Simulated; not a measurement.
# Mn6As6Zn3Ni8Ti4Sn4, r2SCAN: a self-consistent calculation at fixed positions

Program: an electronic-structure code (development build), plane waves with its own PAW datasets. The cell is a stack of two films. It was generated, and needn't be a real material.

## Input

Lengths are in Å, energies in eV and positions fractional. Keys for the starting density, mixing and convergence are left out.

```yaml
crystal:
  lattice:
    - [4.246024, 0.158551, 0.017625]
    - [-2.260321, -3.681343, -0.040312]
    - [0.143671, 0.296492, 33.73552]
  atoms:
    - { symbol: Mn, position: [0.758026, 0.658207, 0.094984], spin: 4.5 }
    - { symbol: Mn, position: [0.800606, 0.735278, 0.271433], spin: -4.5 }
    - { symbol: Mn, position: [0.691968, 0.690837, 0.460838], spin: 4.5 }
    - { symbol: Mn, position: [0.464599, 0.10166, 0.14157], spin: -4.5 }
    - { symbol: Mn, position: [0.39579, 0.007231, 0.316421], spin: 4.5 }
    - { symbol: Mn, position: [0.44277, 0.006996, 0.498313], spin: -4.5 }
    - { symbol: As, position: [0.718995, 0.670294, 0.167011] }
    - { symbol: As, position: [0.765574, 0.78689, 0.344407] }
    - { symbol: As, position: [0.717116, 0.66545, 0.527834] }
    - { symbol: As, position: [0.460585, 0.048433, 0.065983] }
    - { symbol: As, position: [0.484199, 0.057341, 0.242943] }
    - { symbol: As, position: [0.34393, 0.0426, 0.434866] }
    - { symbol: Zn, position: [0.101923, 0.389563, 0.019044] }
    - { symbol: Zn, position: [0.149599, 0.363539, 0.207088] }
    - { symbol: Zn, position: [0.159699, 0.341083, 0.385944] }
    - { symbol: Ni, position: [0.407128, 0.205453, 0.655513], spin: 2.0 }
    - { symbol: Ni, position: [0.083886, 0.527627, 0.766868], spin: -2.0 }
    - { symbol: Ni, position: [0.787847, 0.886344, 0.867608], spin: 2.0 }
    - { symbol: Ni, position: [0.380179, 0.143625, 0.98714], spin: -2.0 }
    - { symbol: Ni, position: [0.081585, 0.524302, 0.608596], spin: 2.0 }
    - { symbol: Ni, position: [0.741879, 0.776996, 0.715601], spin: -2.0 }
    - { symbol: Ni, position: [0.44399, 0.18656, 0.813042], spin: 2.0 }
    - { symbol: Ni, position: [0.026802, 0.51198, 0.930784], spin: -2.0 }
    - { symbol: Ti, position: [0.425107, 0.218334, 0.580033], spin: 1.0 }
    - { symbol: Ti, position: [0.057341, 0.542945, 0.691276], spin: -1.0 }
    - { symbol: Ti, position: [0.816599, 0.902337, 0.792223], spin: 1.0 }
    - { symbol: Ti, position: [0.441853, 0.157845, 0.901491], spin: -1.0 }
    - { symbol: Sn, position: [0.701812, 0.784383, 0.636964] }
    - { symbol: Sn, position: [0.424688, 0.200861, 0.737585] }
    - { symbol: Sn, position: [0.18272, 0.532341, 0.853039] }
    - { symbol: Sn, position: [0.803824, 0.886853, 0.950249] }
kpoints:
  mp_grid: { grid: [5, 5, 1], shift: [0.0, 0.5, 0.0] }
magnetization:
  spin_polarized: true
scf:
  occupations: { method: fermi_dirac }
hamiltonian:
  pseudopotentials: { kind: paw }
  xc: r2scan
basis:
  ecutwfc: 500
```

## Result

- Free energy: -143525.1402 eV per cell, -4629.8432 eV per atom (its zero depends on the PAW datasets)
- Energy extrapolated to zero smearing: -143524.9229 eV per cell
- Valence electrons: 464
- k-points at the start of the run: 13
- Spin: collinear

Electrons near each atom are the smooth valence density's integral over a sphere (radii in Å: Mn 1.40, As 1.40, Zn 1.40, Ni 1.38, Ti 1.40, Sn 1.40). The spheres may overlap, only waves up to 11 Å⁻¹ are summed, and the values aren't ionic charges. The spin moments are the program's own, from other spheres that don't overlap.

| Atom | Electrons | Spin moment, μB |
|---|---|---|
| Mn 1 | 14.23 | 3.84 |
| Mn 2 | 14.20 | -3.94 |
| Mn 3 | 14.46 | 3.54 |
| Mn 4 | 14.30 | -3.71 |
| Mn 5 | 14.23 | 3.90 |
| Mn 6 | 14.50 | -3.43 |
| As 7 | 14.48 | -0.02 |
| As 8 | 14.37 | 0.02 |
| As 9 | 14.42 | 0.00 |
| As 10 | 14.22 | -0.02 |
| As 11 | 14.31 | -0.04 |
| As 12 | 14.47 | 0.00 |
| Zn 13 | 11.13 | 0.01 |
| Zn 14 | 11.16 | -0.03 |
| Zn 15 | 11.12 | 0.02 |
| Ni 16 | 18.11 | 0.00 |
| Ni 17 | 17.94 | 0.00 |
| Ni 18 | 18.21 | 0.00 |
| Ni 19 | 17.62 | -0.01 |
| Ni 20 | 17.82 | -0.01 |
| Ni 21 | 18.30 | 0.00 |
| Ni 22 | 17.87 | 0.00 |
| Ni 23 | 18.05 | 0.01 |
| Ti 24 | 10.92 | -0.07 |
| Ti 25 | 11.14 | -0.01 |
| Ti 26 | 11.14 | 0.00 |
| Ti 27 | 11.07 | 0.01 |
| Sn 28 | 12.79 | 0.00 |
| Sn 29 | 12.86 | 0.00 |
| Sn 30 | 12.71 | 0.00 |
| Sn 31 | 12.57 | 0.00 |

Long-wave Fourier components of the smooth valence density, as its integral over the cell times exp(-iG·r), in electrons:

| h k l | d, Å | Re | Im |
|---|---|---|---|
| 0 0 1 | 33.731 | 12.2 | 52.9 |
| 0 0 2 | 16.866 | -23.4 | 5.25 |
| 0 0 3 | 11.244 | 1.69 | 5.25 |
| 0 0 4 | 8.433 | 0.44 | 15.4 |
| 0 0 5 | 6.746 | -10.9 | -4.81 |
| 0 0 6 | 5.622 | 6.47 | 30.1 |
| 0 0 7 | 4.819 | -12.8 | -13.4 |
| 0 0 8 | 4.216 | 14.2 | 14.3 |
| 1 -1 0 | 3.776 | 19.0 | -57.3 |
| 1 -1 1 | 3.759 | -27.2 | -1.83 |
| 0 0 9 | 3.748 | -9.61 | 6.65 |
| 1 -1 -1 | 3.747 | -8.18 | 13.6 |
| 1 -1 2 | 3.697 | -32.8 | -5.11 |
| 1 -1 -2 | 3.673 | 15.9 | -12.8 |

This state isn't known to be the ground state.
